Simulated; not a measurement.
# Rb2NaCrF6, HSE06: a self-consistent calculation at fixed positions

Program: an electronic-structure code (development build), plane waves with its own PAW datasets. The cell is strained, with displaced atoms. It was generated, and needn't be a real material.

## Input

Lengths are in Å, energies in eV and positions fractional. Keys for the starting density, mixing and convergence are left out.

```yaml
crystal:
  lattice:
    - [-0.007042, 4.097153, 4.149801]
    - [4.125388, -0.039817, 4.182575]
    - [4.063576, 4.068114, 0.021996]
  atoms:
    - { symbol: Rb, position: [0.231307, 0.257024, 0.258967] }
    - { symbol: Rb, position: [0.735562, 0.756596, 0.767082] }
    - { symbol: Na, position: [0.495509, 0.529121, 0.482627] }
    - { symbol: Cr, position: [0.977817, 0.004807, 0.029476] }
    - { symbol: F, position: [0.789478, 0.196566, 0.216687] }
    - { symbol: F, position: [0.226948, 0.771522, 0.237363] }
    - { symbol: F, position: [0.239996, 0.768072, 0.750427] }
    - { symbol: F, position: [0.78069, 0.216518, 0.768909] }
    - { symbol: F, position: [0.207937, 0.276211, 0.75303] }
    - { symbol: F, position: [0.774959, 0.771556, 0.210353] }
kpoints:
  mp_grid: { grid: [2, 2, 2], shift: [0, 0, 0] }
magnetization:
  spin_polarized: false
scf:
  occupations: { method: fermi_dirac }
hamiltonian:
  pseudopotentials: { kind: paw }
  xc: hse06
basis:
  ecutwfc: 420
```

## Result

The hybrid ran on the mesh above. Its free energy and density were then corrected to a 4×4×4 mesh, by adding the change that a PBE run showed between the two meshes.

- Free energy: -16259.2024 eV per cell, -1625.9202 eV per atom (its zero depends on the PAW datasets)
- Valence electrons: 83
- k-points at the start of the run: 8
- Spin: not polarised

Electrons near each atom are the smooth valence density's integral over a sphere (radii in Å: Rb 1.40, Na 1.40, Cr 1.40, F 0.96). The spheres may overlap, only waves up to 11 Å⁻¹ are summed, and the values aren't ionic charges.

| Atom | Electrons |
|---|---|
| Rb 1 | 7.49 |
| Rb 2 | 7.49 |
| Na 3 | 8.62 |
| Cr 4 | 15.60 |
| F 5 | 6.96 |
| F 6 | 6.80 |
| F 7 | 6.76 |
| F 8 | 6.79 |
| F 9 | 6.75 |
| F 10 | 6.81 |

Long-wave Fourier components of the smooth valence density, as the integral over the cell of the density times exp(-iG·r), in electrons:

| h k l | d, Å | Re | Im |
|---|---|---|---|
| 0 1 0 | 4.807 | 8.72 | 1.60 |
| 1 0 0 | 4.757 | 10.6 | 1.06 |
| 1 1 1 | 4.745 | 7.44 | -0.10 |
| 0 0 1 | 4.712 | 8.21 | -2.40 |
| 1 1 0 | 4.155 | 19.3 | 0.91 |
| 1 0 1 | 4.102 | 19.4 | 3.04 |
| 0 1 1 | 4.097 | 20.1 | -4.19 |
| 1 2 1 | 2.937 | 13.9 | -3.53 |
| 1 -1 0 | 2.924 | 13.6 | 8.99 |
| 0 1 -1 | 2.923 | 13.2 | 2.14 |
| 2 1 1 | 2.916 | 13.4 | 1.01 |
| 1 0 -1 | 2.898 | 13.3 | 6.50 |
| 1 1 2 | 2.875 | 13.1 | -3.35 |
| 1 2 0 | 2.514 | 5.09 | 3.62 |

This state isn't known to be the ground state. Spin polarisation was switched off, and a magnetic state may lie much lower.
